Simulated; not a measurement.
# Al4Zn8, PBE: a self-consistent calculation at fixed positions

Program: an electronic-structure code (development build), plane waves with its own PAW datasets. The cell is a known structure type with other elements put in, then strained and with its atoms displaced. It was generated, and needn't be a real material.

## Input

Lengths are in Å, energies in eV and positions fractional. Keys for the starting density, mixing and convergence are left out.

```yaml
crystal:
  lattice:
    - [2.458941, 4.23624, -0.060667]
    - [-2.477054, 4.246698, -0.053559]
    - [-0.011704, -0.108592, 8.02322]
  atoms:
    - { symbol: Al, position: [0.373197, 0.3025, 0.084528] }
    - { symbol: Al, position: [0.634157, 0.712335, 0.502174] }
    - { symbol: Al, position: [0.4199, 0.31251, 0.450223] }
    - { symbol: Al, position: [0.715661, 0.638314, 0.919097] }
    - { symbol: Zn, position: [0.004343, 0.019053, 0.00534] }
    - { symbol: Zn, position: [0.993539, 0.070742, 0.526671] }
    - { symbol: Zn, position: [0.353324, 0.904071, 0.207208] }
    - { symbol: Zn, position: [0.267524, 0.121369, 0.775478] }
    - { symbol: Zn, position: [0.891384, 0.326104, 0.269241] }
    - { symbol: Zn, position: [0.719876, 0.126158, 0.780083] }
    - { symbol: Zn, position: [0.830227, 0.880621, 0.247725] }
    - { symbol: Zn, position: [0.229223, 0.613373, 0.772963] }
kpoints:
  mp_grid: { grid: [4, 4, 3], shift: [0.0, 0.0, 0.5] }
magnetization:
  spin_polarized: false
scf:
  occupations: { method: fermi_dirac }
  lower_state_search: "off"
hamiltonian:
  pseudopotentials: { kind: paw }
  xc: pbe
basis:
  ecutwfc: 420
```

## Result

- Free energy: -28697.3549 eV per cell, -2391.4462 eV per atom (its zero depends on the PAW datasets)
- Energy extrapolated to zero smearing: -28697.2706 eV per cell
- Valence electrons: 108
- k-points at the start of the run: 26
- Spin: not polarised

Electrons near each atom are the smooth valence density's integral over a sphere (radii in Å: Al 1.40, Zn 1.40). The spheres may overlap, only waves up to 11 Å⁻¹ are summed, and the values aren't ionic charges.

| Atom | Electrons |
|---|---|
| Al 1 | 2.22 |
| Al 2 | 2.18 |
| Al 3 | 2.13 |
| Al 4 | 2.12 |
| Zn 5 | 12.04 |
| Zn 6 | 11.63 |
| Zn 7 | 11.99 |
| Zn 8 | 11.83 |
| Zn 9 | 11.85 |
| Zn 10 | 11.98 |
| Zn 11 | 11.84 |
| Zn 12 | 11.62 |

Long-wave Fourier components of the smooth valence density, as its integral over the cell times exp(-iG·r), in electrons:

| h k l | d, Å | Re | Im |
|---|---|---|---|
| 0 0 1 | 8.021 | 6.97 | 0.77 |
| 0 1 0 | 4.274 | 34.1 | -9.49 |
| 1 0 0 | 4.258 | 21.2 | -2.05 |
| 1 1 0 | 4.240 | 19.1 | -4.88 |
| 0 0 2 | 4.011 | -32.6 | 3.27 |
| 1 1 -1 | 3.791 | 17.5 | -2.59 |
| 0 1 -1 | 3.789 | -4.90 | 6.61 |
| 1 0 -1 | 3.786 | -17.0 | 1.67 |
| 0 1 1 | 3.755 | 14.3 | 0.86 |
| 1 0 1 | 3.736 | 13.4 | -10.4 |
| 1 1 1 | 3.708 | -16.0 | 7.73 |
| 1 1 -2 | 2.954 | 18.7 | -3.91 |
| 1 0 -2 | 2.943 | 13.7 | 1.72 |
| 0 1 -2 | 2.941 | -3.57 | 4.58 |

This state isn't known to be the ground state.
